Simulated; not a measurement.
# AgF6Cd, r2SCAN: a self-consistent calculation at fixed positions

Program: an electronic-structure code (development build), plane waves with its own PAW datasets. The cell is a known structure type with other elements put in, at an estimated volume. It was generated, and needn't be a real material.

## Input

Lengths are in Å, energies in eV and positions fractional. Keys for the starting density, mixing and convergence are left out.

```yaml
crystal:
  lattice:
    - [2.633681, 4.561662, 0.0]
    - [-2.633681, 4.561662, 0.0]
    - [0.0, -3.041108, 4.872489]
  atoms:
    - { symbol: Ag, position: [0.0, 0.0, 0.0] }
    - { symbol: F, position: [0.234, 0.644, 0.745] }
    - { symbol: F, position: [0.867, 0.234, 0.745] }
    - { symbol: F, position: [0.644, 0.867, 0.745] }
    - { symbol: F, position: [0.766, 0.356, 0.255] }
    - { symbol: F, position: [0.133, 0.766, 0.255] }
    - { symbol: F, position: [0.356, 0.133, 0.255] }
    - { symbol: Cd, position: [0.5, 0.5, 0.5] }
kpoints:
  mp_grid: { grid: [4, 4, 4], shift: [0.0, 0.0, 0.0] }
magnetization:
  spin_polarized: false
scf:
  occupations: { method: fermi_dirac }
  lower_state_search: "off"
hamiltonian:
  pseudopotentials: { kind: paw }
  xc: r2scan
basis:
  ecutwfc: 500
```

## Result

- Free energy: -20724.9319 eV per cell, -2590.6165 eV per atom (its zero depends on the PAW datasets)
- Energy extrapolated to zero smearing: -20724.8713 eV per cell
- Valence electrons: 81
- k-points at the start of the run: 14
- Spin: not polarised

Electrons near each atom are the smooth valence density's integral over a sphere (radii in Å: Ag 1.40, F 0.96, Cd 1.40). The spheres may overlap, only waves up to 11 Å⁻¹ are summed, and the values aren't ionic charges.

| Atom | Electrons |
|---|---|
| Ag 1 | 18.38 |
| F 2 | 6.70 |
| F 3 | 6.70 |
| F 4 | 6.70 |
| F 5 | 6.70 |
| F 6 | 6.70 |
| F 7 | 6.70 |
| Cd 8 | 19.00 |

Long-wave Fourier components of the smooth valence density, as its integral over the cell times exp(-iG·r), in electrons:

| h k l | d, Å | Re | Im |
|---|---|---|---|
| 0 0 1 | 4.872 | -2.23 | 0.00 |
| 0 1 0 | 4.355 | 0.90 | 0.00 |
| 1 0 0 | 4.355 | 0.90 | 0.00 |
| 1 1 -1 | 4.355 | 0.90 | 0.00 |
| 0 1 -1 | 3.870 | 35.9 | 0.00 |
| 1 0 -1 | 3.870 | 35.9 | 0.00 |
| 1 1 0 | 3.870 | 35.9 | 0.00 |
| 0 1 1 | 2.852 | 19.1 | 0.00 |
| 1 0 1 | 2.852 | 19.1 | 0.00 |
| 1 1 -2 | 2.852 | 19.1 | 0.00 |
| 1 2 -1 | 2.634 | 9.84 | 0.00 |
| 1 -1 0 | 2.634 | 9.84 | 0.00 |
| 2 1 -1 | 2.634 | 9.84 | 0.00 |
| 0 1 -2 | 2.461 | -2.83 | 0.00 |

This state isn't known to be the ground state.
